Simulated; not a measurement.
# Sn2W2Co2, RPBE: a self-consistent calculation at fixed positions

Program: an electronic-structure code (development build), plane waves with its own PAW datasets. The cell is a known structure type with other elements put in, at an estimated volume. It was generated, and needn't be a real material.

## Input

Lengths are in Å, energies in eV and positions fractional. Keys for the starting density, mixing and convergence are left out.

```yaml
crystal:
  lattice:
    - [2.157947, 3.737669, 0.0]
    - [-2.157947, 3.737669, 0.0]
    - [0.0, 0.0, 5.455625]
  atoms:
    - { symbol: Sn, position: [0.3333, 0.3334, 0.25] }
    - { symbol: Sn, position: [0.6666, 0.6667, 0.75] }
    - { symbol: W, position: [0.3333, 0.3334, 0.75] }
    - { symbol: W, position: [0.6666, 0.6667, 0.25] }
    - { symbol: Co, position: [0.0, 0.0, 0.0] }
    - { symbol: Co, position: [0.0, 0.0, 0.5] }
kpoints:
  mp_grid: { grid: [5, 5, 4], shift: [0.0, 0.0, 0.5] }
magnetization:
  spin_polarized: false
scf:
  occupations: { method: fermi_dirac }
  lower_state_search: "off"
hamiltonian:
  pseudopotentials: { kind: paw }
  xc: rpbe
basis:
  ecutwfc: 420
```

## Result

- Free energy: -43115.7203 eV per cell, -7185.9534 eV per atom (its zero depends on the PAW datasets)
- Energy extrapolated to zero smearing: -43115.5972 eV per cell
- Valence electrons: 90
- k-points at the start of the run: 18
- Spin: not polarised

Electrons near each atom are the smooth valence density's integral over a sphere (radii in Å: Sn 1.40, W 1.40, Co 1.39). The spheres may overlap, only waves up to 11 Å⁻¹ are summed, and the values aren't ionic charges.

| Atom | Electrons |
|---|---|
| Sn 1 | 12.97 |
| Sn 2 | 12.97 |
| W 3 | 12.78 |
| W 4 | 12.78 |
| Co 5 | 16.71 |
| Co 6 | 16.71 |

Long-wave Fourier components of the smooth valence density, as its integral over the cell times exp(-iG·r), in electrons:

| h k l | d, Å | Re | Im |
|---|---|---|---|
| 0 1 0 | 3.738 | 9.08 | 0.01 |
| 1 0 0 | 3.738 | 9.08 | -0.01 |
| 1 1 0 | 3.738 | 9.09 | 0.00 |
| 0 1 1 | 3.083 | -1.30 | 0.00 |
| 0 1 -1 | 3.083 | 1.30 | 0.00 |
| 1 0 1 | 3.083 | -1.30 | 0.00 |
| 1 0 -1 | 3.083 | 1.30 | 0.00 |
| 1 1 1 | 3.083 | 1.30 | 0.00 |
| 1 1 -1 | 3.083 | -1.30 | 0.00 |
| 0 0 2 | 2.728 | -4.24 | 0.00 |
| 0 1 2 | 2.203 | 31.3 | 0.00 |
| 0 1 -2 | 2.203 | 31.3 | 0.00 |
| 1 0 2 | 2.203 | 31.3 | 0.00 |
| 1 0 -2 | 2.203 | 31.3 | 0.00 |

This state isn't known to be the ground state.
